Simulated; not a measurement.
# OsCs2Cl6, r2SCAN +U with spin-orbit coupling: a self-consistent calculation at fixed positions

Program: an electronic-structure code (development build), plane waves with its own PAW datasets. The cell is a known structure type with other elements put in, at an estimated volume. It was generated, and needn't be a real material.

## Input

Lengths are in Å, energies in eV and positions fractional. Keys for the starting density, mixing and convergence are left out.

```yaml
crystal:
  lattice:
    - [0.0, 5.31341244, 5.31341244]
    - [5.31341244, 0.0, 5.31341244]
    - [5.31341244, 5.31341244, 0.0]
  atoms:
    - { symbol: Os, position: [0.0, 0.0, 0.0] }
    - { symbol: Cs, position: [0.25, 0.25, 0.25] }
    - { symbol: Cs, position: [0.75, 0.75, 0.75] }
    - { symbol: Cl, position: [0.783394861, 0.216605139, 0.216605139] }
    - { symbol: Cl, position: [0.216605139, 0.783394861, 0.783394861] }
    - { symbol: Cl, position: [0.216605139, 0.783394861, 0.216605139] }
    - { symbol: Cl, position: [0.783394861, 0.216605139, 0.783394861] }
    - { symbol: Cl, position: [0.216605139, 0.216605139, 0.783394861] }
    - { symbol: Cl, position: [0.783394861, 0.783394861, 0.216605139] }
kpoints:
  mp_grid: { grid: [3, 3, 3], shift: [0.0, 0.0, 0.0] }
magnetization:
  noncollinear: true
  spin_orbit: true
scf:
  occupations: { method: fermi_dirac }
hamiltonian:
  pseudopotentials: { kind: paw_fr }
  xc: r2scan
  hubbard:
    projectors: all-electron-ortho-atomic
    sites: [{ species: Os, l: d, u_eff: 2.96 }]
    double_counting: amf
basis:
  ecutwfc: 500
```

## Result

- Free energy: -29232.4377 eV per cell, -3248.0486 eV per atom (its zero depends on the PAW datasets)
- Energy extrapolated to zero smearing: -29232.4372 eV per cell
- Valence electrons: 76
- k-points at the start of the run: 4
- Spin: spinor wavefunctions, with every site's spin moment under 0.01 μB

Electrons near each atom are the smooth valence density's integral over a sphere (radii in Å: Os 1.40, Cs 1.40, Cl 1.28). The spheres may overlap, only waves up to 11 Å⁻¹ are summed, and the values aren't ionic charges.

| Atom | Electrons |
|---|---|
| Os 1 | 14.95 |
| Cs 2 | 6.67 |
| Cs 3 | 6.67 |
| Cl 4 | 6.30 |
| Cl 5 | 6.30 |
| Cl 6 | 6.30 |
| Cl 7 | 6.30 |
| Cl 8 | 6.30 |
| Cl 9 | 6.30 |

Eigenvalues of the Hubbard occupation matrices (spin and orbital together):

- Os 1 5d: 0.27 0.27 0.45 0.45 0.45 0.45 0.99 0.99 0.99 0.99

Long-wave Fourier components of the smooth valence density, as its integral over the cell times exp(-iG·r), in electrons:

| h k l | d, Å | Re | Im |
|---|---|---|---|
| 0 0 1 | 6.135 | 21.0 | 0.00 |
| 0 1 0 | 6.135 | 21.0 | 0.00 |
| 1 0 0 | 6.135 | 21.0 | 0.00 |
| 1 1 1 | 6.135 | 21.0 | 0.00 |
| 0 1 1 | 5.313 | 13.1 | 0.00 |
| 1 0 1 | 5.313 | 13.1 | 0.00 |
| 1 1 0 | 5.313 | 13.1 | 0.00 |
| 0 1 -1 | 3.757 | 11.8 | 0.00 |
| 1 0 -1 | 3.757 | 11.8 | 0.00 |
| 1 1 2 | 3.757 | 11.8 | 0.00 |
| 1 2 1 | 3.757 | 11.8 | 0.00 |
| 1 -1 0 | 3.757 | 11.8 | 0.00 |
| 2 1 1 | 3.757 | 11.8 | 0.00 |
| 0 1 2 | 3.204 | 8.12 | 0.00 |

A later search on this cell and these settings reached a lower state, so the state above isn't the ground state.
